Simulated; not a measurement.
# Si2Ni2Pr, LDA with spin-orbit coupling: a self-consistent calculation at fixed positions

Program: an electronic-structure code (development build), plane waves with its own PAW datasets. The cell is strained, with displaced atoms. It was generated, and needn't be a real material.

## Input

Lengths are in Å, energies in eV and positions fractional. Keys for the starting density, mixing and convergence are left out.

```yaml
crystal:
  lattice:
    - [0.134685, 4.097072, -0.054792]
    - [4.189916, 0.134685, 0.003434]
    - [2.158217, 2.181041, -4.926727]
  atoms:
    - { symbol: Si, position: [0.392504, 0.364387, 0.242157] }
    - { symbol: Si, position: [0.648721, 0.648775, 0.72943] }
    - { symbol: Ni, position: [0.255001, 0.76887, 0.485649], spin: 2, spin_axis: [0.37184, 0.37578, -0.84884] }
    - { symbol: Ni, position: [0.73637, 0.240465, 0.508497], spin: 2, spin_axis: [0.37184, 0.37578, -0.84884] }
    - { symbol: Pr, position: [0.010219, 0.989438, 0.008788], spin: 2, spin_axis: [0.37184, 0.37578, -0.84884] }
kpoints:
  mp_grid: { grid: [5, 5, 4], shift: [0.0, 0.0, 0.5] }
magnetization:
  noncollinear: true
  spin_orbit: true
scf:
  occupations: { method: fermi_dirac, width: 0.0806 }
hamiltonian:
  pseudopotentials: { kind: paw_fr }
  xc: lda
basis:
  ecutwfc: 420
```

## Result

- Free energy: -19526.4792 eV per cell, -3905.2958 eV per atom (its zero depends on the PAW datasets)
- Energy extrapolated to zero smearing: -19526.3466 eV per cell
- Valence electrons: 57
- k-points at the start of the run: 100
- Spin: spinor wavefunctions
- Total spin moment of the cell: about (0.7, -1.1, -1.4) μB

Electrons near each atom are the smooth valence density's integral over a sphere (radii in Å: Si 1.40, Ni 1.38, Pr 1.40). The spheres may overlap, only waves up to 11 Å⁻¹ are summed, and the values aren't ionic charges. The spin moments are the program's own, under a smooth weight round each atom that overlaps its neighbours', so an atom can show some of a neighbour's spin and they needn't add up to the total.

| Atom | Electrons | Spin moment (x, y, z), μB |
|---|---|---|
| Si 1 | 3.51 | 0.00, 0.00, 0.00 |
| Si 2 | 3.56 | 0.00, 0.00, 0.00 |
| Ni 3 | 17.80 | 0.00, 0.00, -0.01 |
| Ni 4 | 17.78 | 0.00, 0.00, -0.01 |
| Pr 5 | 10.43 | 0.61, -1.00, -1.25 |

Long-wave Fourier components of the smooth valence density, as its integral over the cell times exp(-iG·r), in electrons:

| h k l | d, Å | Re | Im |
|---|---|---|---|
| 0 0 1 | 4.900 | -23.1 | -1.12 |
| 0 1 0 | 3.852 | 7.89 | 0.52 |
| 0 1 1 | 3.843 | 4.18 | -0.04 |
| 1 0 1 | 3.811 | 4.46 | -0.81 |
| 1 0 0 | 3.739 | 3.10 | -0.20 |
| 1 1 1 | 3.024 | -19.5 | -0.94 |
| 1 -1 0 | 2.834 | -19.7 | -2.34 |
| 1 1 2 | 2.594 | 29.6 | 0.41 |
| 1 0 2 | 2.586 | 7.41 | -0.59 |
| 0 1 -1 | 2.578 | 1.29 | 0.59 |
| 0 1 2 | 2.571 | 3.80 | -0.08 |
| 1 1 0 | 2.553 | 28.8 | 0.00 |
| 1 0 -1 | 2.520 | 8.18 | -0.20 |
| 1 -1 1 | 2.475 | 28.0 | 1.10 |

This state isn't known to be the ground state. An open f shell has many self-consistent states, and a run often ends in a higher one.
